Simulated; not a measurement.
# La3H6Sn2Au2Mg2, PBE: a self-consistent calculation at fixed positions

Program: an electronic-structure code (development build), plane waves with its own PAW datasets. The cell is a stack of two films. It was generated, and needn't be a real material.

## Input

Lengths are in Å, energies in eV and positions fractional. Keys for the starting density, mixing and convergence are left out.

```yaml
crystal:
  lattice:
    - [4.104087, -0.003776, -0.003231]
    - [-2.048774, -3.548606, 0.00153]
    - [-0.013443, 0.00041, 17.055408]
  atoms:
    - { symbol: La, position: [0.561024, 0.714655, 0.075918] }
    - { symbol: La, position: [0.251669, 0.080016, 0.221732] }
    - { symbol: La, position: [0.953674, 0.387298, 0.380897] }
    - { symbol: H, position: [0.259373, 0.054959, 0.115083] }
    - { symbol: H, position: [0.963427, 0.390501, 0.261202] }
    - { symbol: H, position: [0.611209, 0.708111, 0.404852] }
    - { symbol: H, position: [0.927316, 0.364665, 0.04582] }
    - { symbol: H, position: [0.619177, 0.745448, 0.19074] }
    - { symbol: H, position: [0.264924, 0.088767, 0.33885] }
    - { symbol: Sn, position: [0.487181, 0.245871, 0.547792] }
    - { symbol: Sn, position: [0.810179, 0.949449, 0.795329] }
    - { symbol: Au, position: [0.793175, 0.901845, 0.609941] }
    - { symbol: Au, position: [0.159874, 0.598153, 0.861956] }
    - { symbol: Mg, position: [0.071663, 0.549469, 0.676649] }
    - { symbol: Mg, position: [0.443863, 0.257521, 0.917495] }
kpoints:
  mp_grid: { grid: [5, 5, 1], shift: [0.5, 0.0, 0.5] }
magnetization:
  spin_polarized: false
scf:
  occupations: { method: fermi_dirac }
  lower_state_search: "off"
hamiltonian:
  pseudopotentials: { kind: paw }
  xc: pbe
basis:
  ecutwfc: 420
```

## Result

- Free energy: -61042.2936 eV per cell, -4069.4862 eV per atom (its zero depends on the PAW datasets)
- Energy extrapolated to zero smearing: -61042.1901 eV per cell
- Valence electrons: 125
- k-points at the start of the run: 13
- Spin: not polarised

Electrons near each atom are the smooth valence density's integral over a sphere (radii in Å: La 1.40, H 0.66, Sn 1.40, Au 1.40, Mg 1.40). The spheres may overlap, only waves up to 11 Å⁻¹ are summed, and the values aren't ionic charges.

| Atom | Electrons |
|---|---|
| La 1 | 8.33 |
| La 2 | 8.49 |
| La 3 | 8.26 |
| H 4 | 0.77 |
| H 5 | 0.72 |
| H 6 | 0.65 |
| H 7 | 0.64 |
| H 8 | 0.74 |
| H 9 | 0.73 |
| Sn 10 | 12.45 |
| Sn 11 | 12.45 |
| Au 12 | 18.18 |
| Au 13 | 18.20 |
| Mg 14 | 9.14 |
| Mg 15 | 9.25 |

Long-wave Fourier components of the smooth valence density, as its integral over the cell times exp(-iG·r), in electrons:

| h k l | d, Å | Re | Im |
|---|---|---|---|
| 0 0 1 | 17.055 | -3.23 | 30.3 |
| 0 0 2 | 8.528 | -4.19 | -1.47 |
| 0 0 3 | 5.685 | -11.0 | 23.1 |
| 0 0 4 | 4.264 | -30.2 | -15.8 |
| 1 0 0 | 3.556 | 4.86 | 1.76 |
| 0 1 0 | 3.550 | 1.02 | 2.65 |
| 1 -1 0 | 3.550 | 0.96 | 7.35 |
| 1 0 -1 | 3.482 | 2.30 | -24.8 |
| 1 0 1 | 3.480 | -10.8 | -5.40 |
| 1 -1 -1 | 3.477 | 8.04 | 5.57 |
| 0 1 -1 | 3.476 | 3.76 | 7.39 |
| 0 1 1 | 3.476 | -19.1 | 5.46 |
| 1 -1 1 | 3.475 | -15.1 | -0.86 |
| 0 0 5 | 3.411 | 8.49 | -10.8 |

This state isn't known to be the ground state.
